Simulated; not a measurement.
# Au2Te4Cs2Br2, PBE: a self-consistent calculation at fixed positions

Program: an electronic-structure code (development build), plane waves with its own PAW datasets. The cell is a stack of two films. It was generated, and needn't be a real material.

## Input

Lengths are in Å, energies in eV and positions fractional. Keys for the starting density, mixing and convergence are left out.

```yaml
crystal:
  lattice:
    - [4.165404, -0.004383, 0.003589]
    - [0.003344, -4.573631, -0.033209]
    - [0.014364, 0.120774, 16.544873]
  atoms:
    - { symbol: Au, position: [0.825116, 0.12097, 0.036665] }
    - { symbol: Au, position: [0.335423, 0.13933, 0.290838] }
    - { symbol: Te, position: [0.804257, 0.79671, 0.200303] }
    - { symbol: Te, position: [0.295185, 0.843392, 0.432738] }
    - { symbol: Te, position: [0.332524, 0.418075, 0.10244] }
    - { symbol: Te, position: [0.759563, 0.442666, 0.351603] }
    - { symbol: Cs, position: [0.287923, 0.291339, 0.556316] }
    - { symbol: Cs, position: [0.259611, 0.305754, 0.794405] }
    - { symbol: Br, position: [0.683826, 0.81146, 0.689053] }
    - { symbol: Br, position: [0.76631, 0.77133, 0.904094] }
kpoints:
  mp_grid: { grid: [4, 4, 1], shift: [0.5, 0.0, 0.5] }
magnetization:
  spin_polarized: false
scf:
  occupations: { method: fermi_dirac }
  lower_state_search: "off"
hamiltonian:
  pseudopotentials: { kind: paw }
  xc: pbe
basis:
  ecutwfc: 420
```

## Result

- Free energy: -71129.6150 eV per cell, -7112.9615 eV per atom (its zero depends on the PAW datasets)
- Energy extrapolated to zero smearing: -71129.5403 eV per cell
- Valence electrons: 134
- k-points at the start of the run: 8
- Spin: not polarised

Electrons near each atom are the smooth valence density's integral over a sphere (radii in Å: Au 1.40, Te 1.40, Cs 1.40, Br 1.40). The spheres may overlap, only waves up to 11 Å⁻¹ are summed, and the values aren't ionic charges.

| Atom | Electrons |
|---|---|
| Au 1 | 17.75 |
| Au 2 | 17.94 |
| Te 3 | 13.97 |
| Te 4 | 14.20 |
| Te 5 | 13.99 |
| Te 6 | 14.12 |
| Cs 7 | 6.77 |
| Cs 8 | 6.71 |
| Br 9 | 6.10 |
| Br 10 | 6.07 |

Long-wave Fourier components of the smooth valence density, as its integral over the cell times exp(-iG·r), in electrons:

| h k l | d, Å | Re | Im |
|---|---|---|---|
| 0 0 1 | 16.544 | 4.55 | -44.1 |
| 0 0 2 | 8.272 | -4.84 | 3.81 |
| 0 0 3 | 5.514 | 13.1 | -16.2 |
| 0 1 0 | 4.573 | 8.30 | -11.2 |
| 0 1 -1 | 4.425 | 7.66 | -6.94 |
| 0 1 1 | 4.391 | -3.84 | -12.1 |
| 1 0 0 | 4.165 | -8.19 | 0.58 |
| 0 0 4 | 4.136 | -1.29 | -15.5 |
| 1 0 1 | 4.041 | 9.33 | 23.3 |
| 1 0 -1 | 4.038 | 9.46 | 15.2 |
| 0 1 -2 | 4.027 | 5.76 | -4.60 |
| 0 1 2 | 3.978 | -0.49 | -1.81 |
| 1 0 2 | 3.723 | 9.65 | -3.65 |
| 1 0 -2 | 3.718 | 1.71 | 1.86 |

This state isn't known to be the ground state.
